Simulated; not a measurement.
# Tl2Au2P2Se6, PBE: a self-consistent calculation at fixed positions

Program: an electronic-structure code (development build), plane waves with its own PAW datasets. The cell is strained, with displaced atoms. It was generated, and needn't be a real material.

## Input

Lengths are in Å, energies in eV and positions fractional. Keys for the starting density, mixing and convergence are left out.

```yaml
crystal:
  lattice:
    - [6.432515, 3.82762, -0.016864]
    - [6.161787, -3.365296, 0.060148]
    - [-2.153508, -3.592311, -7.146308]
  atoms:
    - { symbol: Tl, position: [0.036567, 0.298462, 0.746559] }
    - { symbol: Tl, position: [0.966191, 0.705934, 0.235838] }
    - { symbol: Au, position: [0.233732, 0.799211, 0.969408] }
    - { symbol: Au, position: [0.796731, 0.222983, 0.004908] }
    - { symbol: P, position: [0.432395, 0.01445, 0.36232] }
    - { symbol: P, position: [0.592752, 0.963944, 0.629102] }
    - { symbol: Se, position: [0.381401, 0.245952, 0.193043] }
    - { symbol: Se, position: [0.563085, 0.740472, 0.773993] }
    - { symbol: Se, position: [0.043195, 0.790266, 0.674065] }
    - { symbol: Se, position: [0.526436, 0.689027, 0.325124] }
    - { symbol: Se, position: [0.025665, 0.182119, 0.316144] }
    - { symbol: Se, position: [0.428885, 0.345238, 0.62579] }
kpoints:
  mp_grid: { grid: [3, 3, 3], shift: [0.0, 0.5, 0.5] }
magnetization:
  spin_polarized: false
scf:
  occupations: { method: fermi_dirac }
  lower_state_search: "off"
hamiltonian:
  pseudopotentials: { kind: paw }
  xc: pbe
basis:
  ecutwfc: 420
```

## Result

- Free energy: -83511.8804 eV per cell, -6959.3234 eV per atom (its zero depends on the PAW datasets)
- Energy extrapolated to zero smearing: -83511.8519 eV per cell
- Valence electrons: 170
- k-points at the start of the run: 14
- Spin: not polarised

Electrons near each atom are the smooth valence density's integral over a sphere (radii in Å: Tl 1.40, Au 1.40, P 1.39, Se 1.40). The spheres may overlap, only waves up to 11 Å⁻¹ are summed, and the values aren't ionic charges.

| Atom | Electrons |
|---|---|
| Tl 1 | 11.12 |
| Tl 2 | 11.12 |
| Au 3 | 17.93 |
| Au 4 | 17.80 |
| P 5 | 5.90 |
| P 6 | 5.13 |
| Se 7 | 15.33 |
| Se 8 | 15.00 |
| Se 9 | 15.07 |
| Se 10 | 15.21 |
| Se 11 | 15.09 |
| Se 12 | 14.92 |

Long-wave Fourier components of the smooth valence density, as its integral over the cell times exp(-iG·r), in electrons:

| h k l | d, Å | Re | Im |
|---|---|---|---|
| 0 0 1 | 7.177 | 7.06 | 0.35 |
| 1 0 -1 | 6.132 | 10.6 | 2.89 |
| 1 1 0 | 6.043 | 16.6 | -9.69 |
| 0 1 0 | 5.841 | 4.72 | 2.21 |
| 1 0 0 | 5.584 | -1.90 | -14.2 |
| 1 1 -1 | 5.411 | 29.9 | -14.9 |
| 0 1 1 | 5.235 | -8.56 | -5.55 |
| 1 1 1 | 4.101 | 14.7 | 1.90 |
| 1 0 -2 | 4.084 | 5.39 | 3.35 |
| 0 1 -1 | 4.050 | 21.3 | 2.01 |
| 2 1 -1 | 3.741 | -8.44 | -0.33 |
| 1 0 1 | 3.618 | 5.91 | 2.53 |
| 1 -1 -1 | 3.588 | -27.9 | 7.27 |
| 0 0 2 | 3.588 | -33.6 | -5.12 |

This state isn't known to be the ground state.
